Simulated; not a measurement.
# Li2Pt4, PBE: a self-consistent calculation at fixed positions

Program: an electronic-structure code (development build), plane waves with its own PAW datasets. The cell is strained, with displaced atoms. It was generated, and needn't be a real material.

## Input

Lengths are in Å, energies in eV and positions fractional. Keys for the starting density, mixing and convergence are left out.

```yaml
crystal:
  lattice:
    - [-0.027751, 3.953733, 3.901346]
    - [3.857416, 0.04863, 3.824965]
    - [3.863008, 3.882943, 0.043039]
  atoms:
    - { symbol: Li, position: [0.052391, 0.968809, 0.992264] }
    - { symbol: Li, position: [0.23857, 0.295928, 0.220728] }
    - { symbol: Pt, position: [0.662463, 0.599669, 0.608974] }
    - { symbol: Pt, position: [0.058904, 0.645187, 0.646117] }
    - { symbol: Pt, position: [0.647298, 0.580277, 0.099745] }
    - { symbol: Pt, position: [0.585713, 0.148909, 0.677475] }
kpoints:
  mp_grid: { grid: [4, 4, 4], shift: [0.5, 0.5, 0.0] }
magnetization:
  spin_polarized: false
scf:
  occupations: { method: fermi_dirac }
  lower_state_search: "off"
hamiltonian:
  pseudopotentials: { kind: paw }
  xc: pbe
basis:
  ecutwfc: 420
```

## Result

- Free energy: -50502.1499 eV per cell, -8417.0250 eV per atom (its zero depends on the PAW datasets)
- Energy extrapolated to zero smearing: -50502.0885 eV per cell
- Valence electrons: 78
- k-points at the start of the run: 32
- Spin: not polarised

Electrons near each atom are the smooth valence density's integral over a sphere (radii in Å: Li 1.40, Pt 1.40). The spheres may overlap, only waves up to 11 Å⁻¹ are summed, and the values aren't ionic charges.

| Atom | Electrons |
|---|---|
| Li 1 | 2.43 |
| Li 2 | 2.45 |
| Pt 3 | 17.02 |
| Pt 4 | 17.06 |
| Pt 5 | 17.02 |
| Pt 6 | 16.91 |

Long-wave Fourier components of the smooth valence density, as its integral over the cell times exp(-iG·r), in electrons:

| h k l | d, Å | Re | Im |
|---|---|---|---|
| 1 0 0 | 4.536 | -12.7 | 22.7 |
| 1 1 1 | 4.492 | -15.0 | -19.1 |
| 0 0 1 | 4.426 | -11.6 | 22.4 |
| 0 1 0 | 4.418 | -22.4 | 13.1 |
| 1 0 1 | 3.893 | -6.81 | -1.48 |
| 0 1 1 | 3.874 | 0.44 | -1.14 |
| 1 1 0 | 3.840 | -4.13 | -0.26 |
| 2 1 1 | 2.777 | 4.85 | -2.31 |
| 1 -1 0 | 2.753 | 3.60 | -17.1 |
| 1 0 -1 | 2.739 | 2.89 | -1.00 |
| 1 1 2 | 2.738 | 2.89 | -10.4 |
| 1 2 1 | 2.716 | 2.46 | 7.17 |
| 0 1 -1 | 2.693 | 3.25 | -2.74 |
| 2 0 1 | 2.369 | 7.33 | 13.8 |

This state isn't known to be the ground state.
